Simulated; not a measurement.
# CaSb2O6, PBE: a self-consistent calculation at fixed positions

Program: an electronic-structure code (development build), plane waves with its own PAW datasets. The cell is strained, with displaced atoms. It was generated, and needn't be a real material.

## Input

Lengths are in Å, energies in eV and positions fractional. Keys for the starting density, mixing and convergence are left out.

```yaml
crystal:
  lattice:
    - [5.175915, 0.092744, 0.101638]
    - [-2.507639, 4.544432, -0.043378]
    - [0.097403, 0.008235, 4.842796]
  atoms:
    - { symbol: Ca, position: [0.998012, 0.00463, 0.001627] }
    - { symbol: Sb, position: [0.334018, 0.661641, 0.499417] }
    - { symbol: Sb, position: [0.673262, 0.348933, 0.497063] }
    - { symbol: O, position: [0.375986, 0.990193, 0.283298] }
    - { symbol: O, position: [5.3e-05, 0.36574, 0.285173] }
    - { symbol: O, position: [0.6258, 0.621225, 0.285212] }
    - { symbol: O, position: [0.003175, 0.639239, 0.713282] }
    - { symbol: O, position: [0.62649, 0.012676, 0.711617] }
    - { symbol: O, position: [0.38303, 0.380605, 0.71355] }
kpoints:
  mp_grid: { grid: [4, 4, 4], shift: [0.0, 0.5, 0.5] }
magnetization:
  spin_polarized: false
scf:
  occupations: { method: fermi_dirac }
  lower_state_search: "off"
hamiltonian:
  pseudopotentials: { kind: paw }
  xc: pbe
basis:
  ecutwfc: 420
```

## Result

- Free energy: -18190.9796 eV per cell, -2021.2200 eV per atom (its zero depends on the PAW datasets)
- Energy extrapolated to zero smearing: -18190.9796 eV per cell
- Valence electrons: 76
- k-points at the start of the run: 32
- Spin: not polarised

Electrons near each atom are the smooth valence density's integral over a sphere (radii in Å: Ca 1.40, Sb 1.40, O 0.95). The spheres may overlap, only waves up to 11 Å⁻¹ are summed, and the values aren't ionic charges.

| Atom | Electrons |
|---|---|
| Ca 1 | 8.47 |
| Sb 2 | 14.34 |
| Sb 3 | 14.44 |
| O 4 | 5.78 |
| O 5 | 5.83 |
| O 6 | 5.90 |
| O 7 | 5.82 |
| O 8 | 5.78 |
| O 9 | 5.89 |

Long-wave Fourier components of the smooth valence density, as its integral over the cell times exp(-iG·r), in electrons:

| h k l | d, Å | Re | Im |
|---|---|---|---|
| 0 0 1 | 4.840 | -22.9 | -0.39 |
| 0 1 0 | 4.589 | -9.19 | 0.26 |
| 1 0 0 | 4.574 | -8.15 | 0.50 |
| 1 -1 0 | 4.438 | -7.44 | -0.09 |
| 1 0 1 | 3.386 | 16.3 | -0.33 |
| 0 1 1 | 3.334 | 17.2 | -0.43 |
| 0 1 -1 | 3.326 | 17.4 | -0.63 |
| 1 -1 1 | 3.326 | 16.2 | 0.42 |
| 1 0 -1 | 3.266 | 15.8 | -0.17 |
| 1 -1 -1 | 3.219 | 14.5 | 0.23 |
| 1 1 0 | 2.675 | 10.5 | -0.76 |
| 1 -2 0 | 2.593 | 6.62 | 1.03 |
| 2 -1 0 | 2.585 | 9.54 | 0.39 |
| 0 0 2 | 2.420 | -1.20 | -0.11 |

This state isn't known to be the ground state.
